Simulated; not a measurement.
# Pb2Tl4Zr2Se8, PBEsol: a self-consistent calculation at fixed positions

Program: an electronic-structure code (development build), plane waves with its own PAW datasets. The cell is a slab in vacuum. It was generated, and needn't be a real material.

## Input

Lengths are in Å, energies in eV and positions fractional. Keys for the starting density, mixing and convergence are left out.

```yaml
crystal:
  lattice:
    - [8.905481, 0.0, 0.0]
    - [1.865755, 6.687665, 0.0]
    - [0.0, 0.0, 23.41635934]
  atoms:
    - { symbol: Pb, position: [0.682618, 0.880204, 0.5636516] }
    - { symbol: Pb, position: [0.78854, 0.357084, 0.47833019] }
    - { symbol: Tl, position: [0.162717, 0.912992, 0.56577319] }
    - { symbol: Tl, position: [0.434439, 0.741038, 0.41428165] }
    - { symbol: Tl, position: [0.253417, 0.320077, 0.48257271] }
    - { symbol: Tl, position: [0.047071, 0.448885, 0.63064246] }
    - { symbol: Zr, position: [0.902764, 0.790878, 0.40578743] }
    - { symbol: Zr, position: [0.570513, 0.359549, 0.63700591] }
    - { symbol: Se, position: [0.096551, 0.029257, 0.4272817] }
    - { symbol: Se, position: [0.746673, 0.495964, 0.36629863] }
    - { symbol: Se, position: [0.373879, 0.175847, 0.61319027] }
    - { symbol: Se, position: [0.143084, 0.549534, 0.36299409] }
    - { symbol: Se, position: [0.956573, 0.641599, 0.50713637] }
    - { symbol: Se, position: [0.65796, 0.035504, 0.44488192] }
    - { symbol: Se, position: [0.49505, 0.536782, 0.51763952] }
    - { symbol: Se, position: [0.822565, 0.179826, 0.60341158] }
kpoints:
  mp_grid: { grid: [2, 3, 1], shift: [0.5, 0.5, 0.0] }
magnetization:
  spin_polarized: false
scf:
  occupations: { method: cold, width: 0.0465 }
  lower_state_search: "off"
hamiltonian:
  pseudopotentials: { kind: paw }
  xc: pbesol
efield:
  axis: 3
  dipole_correction: true
basis:
  ecutwfc: 420
```

## Result

- Free energy: -120347.0472 eV per cell, -7521.6905 eV per atom (its zero depends on the PAW datasets)
- Energy extrapolated to zero smearing: -120347.0460 eV per cell
- Valence electrons: 232
- k-points at the start of the run: 3
- Spin: not polarised

Electrons near each atom are the smooth valence density's integral over a sphere (radii in Å: Pb 1.40, Tl 1.40, Zr 1.40, Se 1.40). The spheres may overlap, only waves up to 11 Å⁻¹ are summed, and the values aren't ionic charges.

| Atom | Electrons |
|---|---|
| Pb 1 | 11.89 |
| Pb 2 | 11.99 |
| Tl 3 | 11.16 |
| Tl 4 | 11.18 |
| Tl 5 | 11.19 |
| Tl 6 | 11.17 |
| Zr 7 | 10.00 |
| Zr 8 | 10.06 |
| Se 9 | 14.87 |
| Se 10 | 14.85 |
| Se 11 | 15.01 |
| Se 12 | 14.88 |
| Se 13 | 15.09 |
| Se 14 | 15.03 |
| Se 15 | 14.95 |
| Se 16 | 15.13 |

Long-wave Fourier components of the smooth valence density, as its integral over the cell times exp(-iG·r), in electrons:

| h k l | d, Å | Re | Im |
|---|---|---|---|
| 0 0 1 | 23.416 | -195 | -1.55 |
| 0 0 2 | 11.708 | 105 | 3.48 |
| 1 0 0 | 8.578 | 12.1 | 18.3 |
| 1 0 1 | 8.055 | -7.67 | -28.1 |
| 1 0 -1 | 8.055 | -10.4 | -4.42 |
| 0 0 3 | 7.806 | -11.4 | -5.85 |
| 1 0 2 | 6.920 | -0.32 | 27.3 |
| 1 0 -2 | 6.920 | 3.74 | -4.92 |
| 0 1 0 | 6.688 | -19.5 | -9.50 |
| 0 1 1 | 6.431 | 38.9 | 16.7 |
| 0 1 -1 | 6.431 | -16.9 | -6.79 |
| 1 1 0 | 6.134 | -0.58 | 10.4 |
| 1 1 1 | 5.933 | -7.55 | -9.15 |
| 1 1 -1 | 5.933 | 5.65 | -7.48 |

This state isn't known to be the ground state.
